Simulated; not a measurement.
# Se4Ca2, PBE: a self-consistent calculation at fixed positions

Program: an electronic-structure code (development build), plane waves with its own PAW datasets. The cell is a known structure type with other elements put in, then strained and with its atoms displaced. It was generated, and needn't be a real material.

## Input

Lengths are in Å, energies in eV and positions fractional. Keys for the starting density, mixing and convergence are left out.

```yaml
crystal:
  lattice:
    - [4.05418, 0.042106, -0.025105]
    - [0.042106, 3.99364, -0.002638]
    - [-0.051295, -0.005391, 8.566525]
  atoms:
    - { symbol: Se, position: [0.022985, 0.016961, 0.983597] }
    - { symbol: Se, position: [0.455957, 0.516568, 0.987063] }
    - { symbol: Se, position: [0.483869, 0.97727, 0.627506] }
    - { symbol: Se, position: [0.954005, 0.462107, 0.349202] }
    - { symbol: Ca, position: [0.545729, 0.997815, 0.270546] }
    - { symbol: Ca, position: [0.014747, 0.57778, 0.756507] }
kpoints:
  mp_grid: { grid: [5, 5, 2], shift: [0.5, 0.0, 0.0] }
magnetization:
  spin_polarized: false
scf:
  occupations: { method: fermi_dirac }
  lower_state_search: "off"
hamiltonian:
  pseudopotentials: { kind: paw }
  xc: pbe
basis:
  ecutwfc: 420
```

## Result

- Free energy: -25515.3802 eV per cell, -4252.5634 eV per atom (its zero depends on the PAW datasets)
- Energy extrapolated to zero smearing: -25515.3082 eV per cell
- Valence electrons: 84
- k-points at the start of the run: 26
- Spin: not polarised

Electrons near each atom are the smooth valence density's integral over a sphere (radii in Å: Se 1.40, Ca 1.40). The spheres may overlap, only waves up to 11 Å⁻¹ are summed, and the values aren't ionic charges.

| Atom | Electrons |
|---|---|
| Se 1 | 14.98 |
| Se 2 | 14.96 |
| Se 3 | 14.92 |
| Se 4 | 14.98 |
| Ca 5 | 8.57 |
| Ca 6 | 8.66 |

Long-wave Fourier components of the smooth valence density, as its integral over the cell times exp(-iG·r), in electrons:

| h k l | d, Å | Re | Im |
|---|---|---|---|
| 0 0 1 | 8.566 | 9.81 | 1.43 |
| 0 0 2 | 4.283 | 6.72 | 6.55 |
| 1 0 0 | 4.053 | 0.18 | -1.59 |
| 0 1 0 | 3.993 | 1.01 | 2.15 |
| 1 0 -1 | 3.681 | -3.63 | -1.17 |
| 1 0 1 | 3.647 | 9.66 | -11.8 |
| 0 1 -1 | 3.621 | 3.94 | -5.85 |
| 0 1 1 | 3.618 | -9.15 | 7.00 |
| 1 0 -2 | 2.962 | 0.47 | -26.6 |
| 1 0 2 | 2.926 | -6.64 | 13.7 |
| 0 1 -2 | 2.922 | -1.32 | 17.1 |
| 0 1 2 | 2.919 | 6.18 | -20.9 |
| 1 1 0 | 2.875 | -8.35 | -4.21 |
| 0 0 3 | 2.855 | 39.3 | 9.32 |

This state isn't known to be the ground state.
